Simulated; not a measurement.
# Sr4N8Si4, PBE: a self-consistent calculation at fixed positions

Program: an electronic-structure code (development build), plane waves with its own PAW datasets. The cell matches entry 4343851 of the Crystallography Open Database, at 1.049 times its volume per atom.

## Input

Lengths are in Å, energies in eV and positions fractional. Keys for the starting density, mixing and convergence are left out.

```yaml
crystal:
  lattice:
    - [6.077648, 0.0, 0.0]
    - [0.0, 7.439029, 0.0]
    - [-2.231746, 0.0, 5.128261]
  atoms:
    - { symbol: Sr, position: [0.33876, 0.57382, 0.1755] }
    - { symbol: Sr, position: [0.66124, 0.07382, 0.3245] }
    - { symbol: Sr, position: [0.66124, 0.42618, 0.8245] }
    - { symbol: Sr, position: [0.33876, 0.92618, 0.6755] }
    - { symbol: "N", position: [0.20829, 0.58773, 0.58406] }
    - { symbol: "N", position: [0.79171, 0.08773, 0.91594] }
    - { symbol: "N", position: [0.79171, 0.41227, 0.41594] }
    - { symbol: "N", position: [0.20829, 0.91227, 0.08406] }
    - { symbol: Si, position: [0.1049, 0.1419, 0.0682] }
    - { symbol: Si, position: [0.8951, 0.6419, 0.4318] }
    - { symbol: Si, position: [0.8951, 0.8581, 0.9318] }
    - { symbol: Si, position: [0.1049, 0.3581, 0.5682] }
    - { symbol: "N", position: [0.21543, 0.22439, 0.3862] }
    - { symbol: "N", position: [0.78457, 0.72439, 0.1138] }
    - { symbol: "N", position: [0.78457, 0.77561, 0.6138] }
    - { symbol: "N", position: [0.21543, 0.27561, 0.8862] }
kpoints:
  mp_grid: { grid: [3, 3, 4], shift: [0.0, 0.5, 0.0] }
magnetization:
  spin_polarized: false
scf:
  occupations: { method: fermi_dirac }
  lower_state_search: "off"
hamiltonian:
  pseudopotentials: { kind: paw }
  xc: pbe
basis:
  ecutwfc: 420
```

## Result

- Free energy: -19810.6122 eV per cell, -1238.1633 eV per atom (its zero depends on the PAW datasets)
- Energy extrapolated to zero smearing: -19810.6122 eV per cell
- Valence electrons: 96
- k-points at the start of the run: 14
- Spin: not polarised

Electrons near each atom are the smooth valence density's integral over a sphere (radii in Å: Sr 1.40, N 1.02, Si 1.40). The spheres may overlap, only waves up to 11 Å⁻¹ are summed, and the values aren't ionic charges.

| Atom | Electrons |
|---|---|
| Sr 1 | 8.06 |
| Sr 2 | 8.06 |
| Sr 3 | 8.06 |
| Sr 4 | 8.06 |
| N 5 | 5.06 |
| N 6 | 5.06 |
| N 7 | 5.06 |
| N 8 | 5.06 |
| Si 9 | 5.52 |
| Si 10 | 5.52 |
| Si 11 | 5.52 |
| Si 12 | 5.52 |
| N 13 | 5.10 |
| N 14 | 5.10 |
| N 15 | 5.10 |
| N 16 | 5.10 |

Long-wave Fourier components of the smooth valence density, as its integral over the cell times exp(-iG·r), in electrons:

| h k l | d, Å | Re | Im |
|---|---|---|---|
| 1 0 0 | 5.573 | 1.01 | 0.00 |
| 1 1 0 | 4.460 | -1.87 | 0.00 |
| 1 -1 0 | 4.460 | 1.87 | 0.00 |
| 0 1 1 | 4.222 | 4.82 | 0.00 |
| 0 1 -1 | 4.222 | 4.82 | 0.00 |
| 1 1 -1 | 4.070 | 4.66 | 0.00 |
| 1 -1 -1 | 4.070 | 4.66 | 0.00 |
| 0 2 0 | 3.720 | 4.30 | 0.00 |
| 1 2 0 | 3.094 | -8.06 | 0.00 |
| 1 -2 0 | 3.094 | -8.06 | 0.00 |
| 0 2 1 | 3.011 | -11.3 | 0.00 |
| 0 2 -1 | 3.011 | 11.3 | 0.00 |
| 1 2 -1 | 2.954 | -0.30 | 0.00 |
| 1 -2 -1 | 2.954 | 0.30 | 0.00 |

This state isn't known to be the ground state.
